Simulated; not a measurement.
# Co2Sb2S2, CAM-B3LYP: a self-consistent calculation at fixed positions

Program: an electronic-structure code (development build), plane waves with its own PAW datasets. The cell matches entry 9004093 of the Crystallography Open Database, at 0.963 times its volume per atom.

## Input

Lengths are in Å, energies in eV and positions fractional. Keys for the starting density, mixing and convergence are left out.

```yaml
crystal:
  lattice:
    - [4.8123277, 0.0, 0.0]
    - [0.0, 5.77913846, 0.0]
    - [0.0, 0.0, 3.56307785]
  atoms:
    - { symbol: Co, position: [0.2806, 0.0, 0.0], spin: 3.0 }
    - { symbol: Co, position: [0.7194, 0.5, 0.5], spin: 3.0 }
    - { symbol: Sb, position: [0.0412, 0.374, 0.0] }
    - { symbol: Sb, position: [0.9588, 0.874, 0.5] }
    - { symbol: S, position: [0.454, 0.6337, 0.0] }
    - { symbol: S, position: [0.546, 0.1337, 0.5] }
kpoints:
  mp_grid: { grid: [2, 2, 3], shift: [0, 0, 0] }
magnetization:
  spin_polarized: true
scf:
  occupations: { method: fermi_dirac, width: 0.097 }
hamiltonian:
  pseudopotentials: { kind: paw }
  xc: cam_b3lyp
basis:
  ecutwfc: 420
```

## Result

The hybrid ran on the mesh above. Its free energy and density were then corrected to a 4×3×5 mesh, by adding the change that a BLYP run showed between the two meshes.

- Free energy: -25092.6556 eV per cell, -4182.1093 eV per atom (its zero depends on the PAW datasets)
- Valence electrons: 76
- k-points at the start of the run: 8
- Spin: collinear, with every site's spin moment under 0.01 μB

Electrons near each atom are the smooth valence density's integral over a sphere (radii in Å: Co 1.39, Sb 1.40, S 1.32). The spheres may overlap, only waves up to 11 Å⁻¹ are summed, and the values aren't ionic charges.

| Atom | Electrons |
|---|---|
| Co 1 | 17.24 |
| Co 2 | 17.24 |
| Sb 3 | 13.32 |
| Sb 4 | 13.32 |
| S 5 | 5.54 |
| S 6 | 5.54 |

Long-wave Fourier components of the smooth valence density, as its integral over the cell times exp(-iG·r), in electrons:

| h k l | d, Å | Re | Im |
|---|---|---|---|
| 1 0 0 | 4.812 | 8.86 | 0.00 |
| 1 1 0 | 3.698 | -2.29 | -22.3 |
| 1 -1 0 | 3.698 | 2.29 | -22.3 |
| 0 1 1 | 3.033 | 9.39 | -8.78 |
| 0 1 -1 | 3.033 | 9.39 | -8.78 |
| 0 2 0 | 2.890 | 24.2 | 12.3 |
| 1 0 1 | 2.864 | 0.00 | -30.1 |
| 1 0 -1 | 2.864 | 0.00 | -30.1 |
| 1 1 1 | 2.566 | -12.3 | -13.3 |
| 1 1 -1 | 2.566 | -12.3 | -13.3 |
| 1 -1 1 | 2.566 | -12.3 | 13.3 |
| 1 -1 -1 | 2.566 | -12.3 | 13.3 |
| 1 2 0 | 2.477 | -4.03 | 17.8 |
| 1 -2 0 | 2.477 | -4.03 | -17.8 |

This state isn't known to be the ground state. A hybrid can settle in a wrong state on a partly filled d or f shell, so these values are doubtful.
